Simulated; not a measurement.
# SrF6Cr, r2SCAN +U: a self-consistent calculation at fixed positions

Program: an electronic-structure code (development build), plane waves with its own PAW datasets. The cell is a known structure type with other elements put in, then strained and with its atoms displaced. It was generated, and needn't be a real material.

## Input

Lengths are in Å, energies in eV and positions fractional. Keys for the starting density, mixing and convergence are left out.

```yaml
crystal:
  lattice:
    - [3.686953, 2.04801, 2.421112]
    - [-3.629938, 2.137929, 2.253345]
    - [0.10638, -4.044257, 2.211245]
  atoms:
    - { symbol: Sr, position: [0.502505, 0.48867, 0.494712] }
    - { symbol: F, position: [0.238913, 0.882067, 0.251284] }
    - { symbol: F, position: [0.275538, 0.286253, 0.909982] }
    - { symbol: F, position: [0.881938, 0.247892, 0.256551] }
    - { symbol: F, position: [0.74753, 0.112268, 0.742956] }
    - { symbol: F, position: [0.090419, 0.72111, 0.742225] }
    - { symbol: F, position: [0.755284, 0.718987, 0.111217] }
    - { symbol: Cr, position: [0.972708, 0.004464, 0.971742] }
kpoints:
  mp_grid: { grid: [4, 4, 4], shift: [0.5, 0.5, 0.0] }
magnetization:
  spin_polarized: true
scf:
  occupations: { method: fermi_dirac }
hamiltonian:
  pseudopotentials: { kind: paw }
  xc: r2scan
  hubbard:
    projectors: all-electron-ortho-atomic
    sites: [{ species: Cr, l: d, u_eff: 5.72 }]
basis:
  ecutwfc: 500
```

## Result

- Free energy: -11800.2019 eV per cell, -1475.0252 eV per atom (its zero depends on the PAW datasets)
- Energy extrapolated to zero smearing: -11800.2019 eV per cell
- Valence electrons: 66
- k-points at the start of the run: 32
- Spin: collinear
- Total spin moment of the cell: about 2.0 μB

Electrons near each atom are the smooth valence density's integral over a sphere (radii in Å: Sr 1.40, F 0.96, Cr 1.40). The spheres may overlap, only waves up to 11 Å⁻¹ are summed, and the values aren't ionic charges. The spin moments are the program's own, from other spheres that don't overlap.

| Atom | Electrons | Spin moment, μB |
|---|---|---|
| Sr 1 | 7.90 | 0.00 |
| F 2 | 6.74 | -0.03 |
| F 3 | 6.75 | 0.01 |
| F 4 | 6.81 | -0.02 |
| F 5 | 6.85 | 0.00 |
| F 6 | 6.78 | -0.03 |
| F 7 | 6.77 | 0.01 |
| Cr 8 | 15.81 | 1.54 |

Eigenvalues of the Hubbard occupation matrices (spin up; spin down):

- Cr 8 3d: 0.26 0.30 0.38 0.97 0.97; 0.11 0.12 0.17 0.26 0.29

Long-wave Fourier components of the smooth valence density, as its integral over the cell times exp(-iG·r), in electrons:

| h k l | d, Å | Re | Im |
|---|---|---|---|
| 1 0 0 | 4.755 | 13.9 | 2.87 |
| 0 1 0 | 4.621 | 10.3 | -0.60 |
| 0 0 1 | 4.484 | 13.7 | 0.91 |
| 1 -1 0 | 3.655 | 11.5 | 0.36 |
| 0 1 -1 | 3.609 | 10.0 | -1.09 |
| 1 0 -1 | 3.528 | 11.9 | -0.44 |
| 1 1 0 | 3.054 | 16.5 | 4.28 |
| 1 0 1 | 3.048 | 14.4 | 2.16 |
| 0 1 1 | 2.932 | 14.0 | 0.53 |
| 1 -1 1 | 2.905 | 11.6 | 2.07 |
| 1 1 -1 | 2.845 | 13.9 | 1.84 |
| 1 -1 -1 | 2.765 | 14.5 | 0.71 |
| 2 0 0 | 2.377 | -5.65 | 3.94 |
| 0 2 0 | 2.311 | -5.55 | -1.42 |

This state isn't known to be the ground state.
